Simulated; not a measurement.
# Na10Ni2As4, a composed functional: a self-consistent calculation at fixed positions

Program: an electronic-structure code (development build), plane waves with its own PAW datasets. The cell is a known structure type with other elements put in, at an estimated volume. It was generated, and needn't be a real material.

## Input

Lengths are in Å, energies in eV and positions fractional. Keys for the starting density, mixing and convergence are left out.

```yaml
crystal:
  lattice:
    - [4.969677, 0.0, 0.0]
    - [-2.484838, 4.30387, 0.0]
    - [0.0, 0.0, 16.666188]
  atoms:
    - { symbol: Na, position: [0.3333, 0.6667, 0.5499] }
    - { symbol: Na, position: [0.6666, 0.3333, 0.0499] }
    - { symbol: Na, position: [0.3333, 0.6667, 0.9501] }
    - { symbol: Na, position: [0.6667, 0.3334, 0.4501] }
    - { symbol: Na, position: [0.0, 0.0, 0.1475] }
    - { symbol: Na, position: [0.0, 0.0, 0.6475] }
    - { symbol: Na, position: [0.0, 0.0, 0.3525] }
    - { symbol: Na, position: [0.0, 0.0, 0.8525] }
    - { symbol: Na, position: [0.3333, 0.6667, 0.75] }
    - { symbol: Na, position: [0.6666, 0.3333, 0.25] }
    - { symbol: Ni, position: [0.3333, 0.6667, 0.25] }
    - { symbol: Ni, position: [0.6666, 0.3333, 0.75] }
    - { symbol: As, position: [0.3333, 0.6667, 0.378] }
    - { symbol: As, position: [0.6666, 0.3333, 0.878] }
    - { symbol: As, position: [0.3333, 0.6667, 0.122] }
    - { symbol: As, position: [0.6667, 0.3334, 0.622] }
kpoints:
  mp_grid: { grid: [4, 4, 1], shift: [0.0, 0.0, 0.5] }
magnetization:
  spin_polarized: false
scf:
  occupations: { method: fermi_dirac }
  lower_state_search: "off"
hamiltonian:
  pseudopotentials: { kind: paw }
  xc: { exchange: r2scan, correlation: pbe }
basis:
  ecutwfc: 500
```

## Result

- Free energy: -46038.4934 eV per cell, -2877.4058 eV per atom (its zero depends on the PAW datasets)
- Energy extrapolated to zero smearing: -46038.3911 eV per cell
- Valence electrons: 186
- k-points at the start of the run: 10
- Spin: not polarised

Electrons near each atom are the smooth valence density's integral over a sphere (radii in Å: Na 1.40, Ni 1.38, As 1.40). The spheres may overlap, only waves up to 11 Å⁻¹ are summed, and the values aren't ionic charges.

| Atom | Electrons |
|---|---|
| Na 1 | 8.30 |
| Na 2 | 8.30 |
| Na 3 | 8.30 |
| Na 4 | 8.30 |
| Na 5 | 8.31 |
| Na 6 | 8.31 |
| Na 7 | 8.31 |
| Na 8 | 8.31 |
| Na 9 | 8.25 |
| Na 10 | 8.25 |
| Ni 11 | 17.96 |
| Ni 12 | 17.96 |
| As 13 | 14.30 |
| As 14 | 14.30 |
| As 15 | 14.30 |
| As 16 | 14.30 |

Long-wave Fourier components of the smooth valence density, as its integral over the cell times exp(-iG·r), in electrons:

| h k l | d, Å | Re | Im |
|---|---|---|---|
| 0 0 2 | 8.333 | -31.5 | 0.00 |
| 0 1 0 | 4.304 | -32.8 | 0.01 |
| 1 0 0 | 4.304 | -32.8 | -0.01 |
| 1 -1 0 | 4.304 | -32.8 | -0.02 |
| 0 1 1 | 4.167 | 35.2 | -0.01 |
| 0 1 -1 | 4.167 | -35.2 | 0.00 |
| 1 0 1 | 4.167 | -35.2 | -0.01 |
| 1 0 -1 | 4.167 | 35.2 | 0.00 |
| 1 -1 1 | 4.167 | 35.2 | 0.01 |
| 1 -1 -1 | 4.167 | -35.2 | -0.01 |
| 0 0 4 | 4.167 | -18.6 | 0.00 |
| 0 1 2 | 3.824 | 1.53 | 0.01 |
| 0 1 -2 | 3.824 | 1.52 | 0.00 |
| 1 0 2 | 3.824 | 1.54 | 0.00 |

This state isn't known to be the ground state.
